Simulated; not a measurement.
# Sr2Se2F5, LDA: a self-consistent calculation at fixed positions

Program: an electronic-structure code (development build), plane waves with its own PAW datasets. The cell is a crystal's, with a point defect. It was generated, and needn't be a real material.

## Input

Lengths are in Å, energies in eV and positions fractional. Keys for the starting density, mixing and convergence are left out.

```yaml
crystal:
  lattice:
    - [7.165924, -0.07867, -0.142104]
    - [-0.065555, 5.703473, 0.040201]
    - [-1.546499, 0.047181, 4.304301]
  atoms:
    - { symbol: Sr, position: [0.704105, 0.250593, 0.354434] }
    - { symbol: Sr, position: [0.30296, 0.7464, 0.645881] }
    - { symbol: Se, position: [0.160548, 0.249547, 0.067262] }
    - { symbol: Se, position: [0.8429, 0.750498, 0.932008] }
    - { symbol: F, position: [0.108931, 0.243525, 0.673298] }
    - { symbol: F, position: [0.893204, 0.747777, 0.33219] }
    - { symbol: F, position: [0.669477, 0.990916, 0.826793] }
    - { symbol: F, position: [0.667347, 0.509153, 0.82762] }
    - { symbol: F, position: [0.331374, 0.016584, 0.172454] }
kpoints:
  mp_grid: { grid: [3, 3, 4], shift: [0.0, 0.0, 0.0] }
magnetization:
  spin_polarized: false
scf:
  occupations: { method: fermi_dirac, width: 0.0363 }
  lower_state_search: "off"
hamiltonian:
  pseudopotentials: { kind: paw }
  xc: lda
basis:
  ecutwfc: 420
```

## Result

- Free energy: -21620.9660 eV per cell, -2402.3296 eV per atom (its zero depends on the PAW datasets)
- Energy extrapolated to zero smearing: -21620.9586 eV per cell
- Valence electrons: 87
- k-points at the start of the run: 19
- Spin: not polarised

Electrons near each atom are the smooth valence density's integral over a sphere (radii in Å: Sr 1.40, Se 1.40, F 0.96). The spheres may overlap, only waves up to 11 Å⁻¹ are summed, and the values aren't ionic charges.

| Atom | Electrons |
|---|---|
| Sr 1 | 7.92 |
| Sr 2 | 7.92 |
| Se 3 | 16.00 |
| Se 4 | 16.23 |
| F 5 | 6.77 |
| F 6 | 6.75 |
| F 7 | 6.75 |
| F 8 | 6.75 |
| F 9 | 6.76 |

Long-wave Fourier components of the smooth valence density, as its integral over the cell times exp(-iG·r), in electrons:

| h k l | d, Å | Re | Im |
|---|---|---|---|
| 1 0 0 | 6.695 | 11.5 | 5.56 |
| 0 1 0 | 5.702 | 6.43 | -0.01 |
| 1 0 -1 | 4.378 | 13.4 | 4.87 |
| 1 -1 0 | 4.376 | 15.7 | -5.37 |
| 1 1 0 | 4.307 | -21.1 | -5.23 |
| 0 0 1 | 4.272 | 18.5 | 5.59 |
| 1 -1 -1 | 3.515 | 30.0 | -5.35 |
| 0 1 1 | 3.442 | -6.55 | -5.02 |
| 1 1 -1 | 3.432 | -23.3 | -4.67 |
| 0 1 -1 | 3.397 | 11.7 | 4.56 |
| 2 0 0 | 3.348 | -24.0 | -4.35 |
| 2 0 -1 | 3.259 | -17.7 | -0.22 |
| 1 0 1 | 3.131 | -2.39 | -0.61 |
| 2 -1 0 | 2.908 | 31.0 | 3.46 |

This state isn't known to be the ground state.
